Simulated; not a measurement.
# Se7K, PBE: a self-consistent calculation at fixed positions

Program: an electronic-structure code (development build), plane waves with its own PAW datasets. The system is an isolated atom, molecule or cluster in a periodic box.

## Input

Lengths are in Å, energies in eV and positions fractional. Keys for the starting density, mixing and convergence are left out.

```yaml
crystal:
  lattice:
    - [17.002212, 0.0, 0.0]
    - [0.0, 16.404899, 0.0]
    - [0.0, 0.0, 13.451245]
  atoms:
    - { symbol: Se, position: [0.706123853, 0.524982166, 0.409738594], spin: 0.25 }
    - { symbol: K, position: [0.502839337, 0.491301307, 0.459541247], spin: 0.25 }
    - { symbol: Se, position: [0.551478497, 0.704050394, 0.380928447], spin: 0.25 }
    - { symbol: Se, position: [0.607409105, 0.626890515, 0.639691526], spin: 0.25 }
    - { symbol: Se, position: [0.373071398, 0.637533107, 0.56649695], spin: 0.25 }
    - { symbol: Se, position: [0.448713756, 0.295949606, 0.382325657], spin: 0.25 }
    - { symbol: Se, position: [0.293876147, 0.472772541, 0.360308474], spin: 0.25 }
    - { symbol: Se, position: [0.350281762, 0.390577651, 0.620451351], spin: 0.25 }
kpoints:
  mp_grid: { grid: [1, 1, 1], shift: [0.0, 0.0, 0.0] }
magnetization:
  spin_polarized: true
scf:
  occupations: { method: fermi_dirac, width: 0.025 }
hamiltonian:
  pseudopotentials: { kind: paw }
  xc: pbe
basis:
  ecutwfc: 420
total_charge: 1
```

## Result

- Free energy: -39803.0194 eV per cell, -4975.3774 eV per atom (its zero depends on the PAW datasets)
- Energy extrapolated to zero smearing: -39803.0047 eV per cell
- Valence electrons: 120
- k-points at the start of the run: 1
- Spin: collinear
- Total spin moment of the cell: about 14.0 μB

Electrons near each atom are the smooth valence density's integral over a sphere (radii in Å: Se 1.40, K 1.40). The spheres may overlap, only waves up to 11 Å⁻¹ are summed, and the values aren't ionic charges. The spin moments are the program's own, from other spheres that don't overlap.

| Atom | Electrons | Spin moment, μB |
|---|---|---|
| Se 1 | 14.44 | 1.70 |
| K 2 | 7.79 | 0.01 |
| Se 3 | 14.42 | 1.80 |
| Se 4 | 14.43 | 1.80 |
| Se 5 | 14.44 | 1.71 |
| Se 6 | 14.45 | 1.66 |
| Se 7 | 14.42 | 1.83 |
| Se 8 | 14.42 | 1.81 |

Long-wave Fourier components of the smooth valence density, as its integral over the cell times exp(-iG·r), in electrons:

| h k l | d, Å | Re | Im |
|---|---|---|---|
| 1 0 0 | 17.002 | -79.2 | -14.0 |
| 0 1 0 | 16.405 | -81.5 | 12.5 |
| 0 0 1 | 13.451 | -89.5 | -14.5 |
| 1 1 0 | 11.806 | 26.8 | -0.65 |
| 1 -1 0 | 11.806 | 68.0 | 20.5 |
| 1 0 1 | 10.549 | 61.8 | 17.2 |
| 1 0 -1 | 10.549 | 57.3 | 2.38 |
| 0 1 1 | 10.402 | 54.1 | -3.17 |
| 0 1 -1 | 10.402 | 68.5 | -17.7 |
| 1 1 1 | 8.873 | -18.6 | 5.42 |
| 1 1 -1 | 8.873 | -28.8 | -0.95 |
| 1 -1 1 | 8.873 | -56.1 | -15.4 |
| 1 -1 -1 | 8.873 | -41.9 | -13.0 |
| 2 0 0 | 8.501 | 4.78 | 14.5 |

This state isn't known to be the ground state.
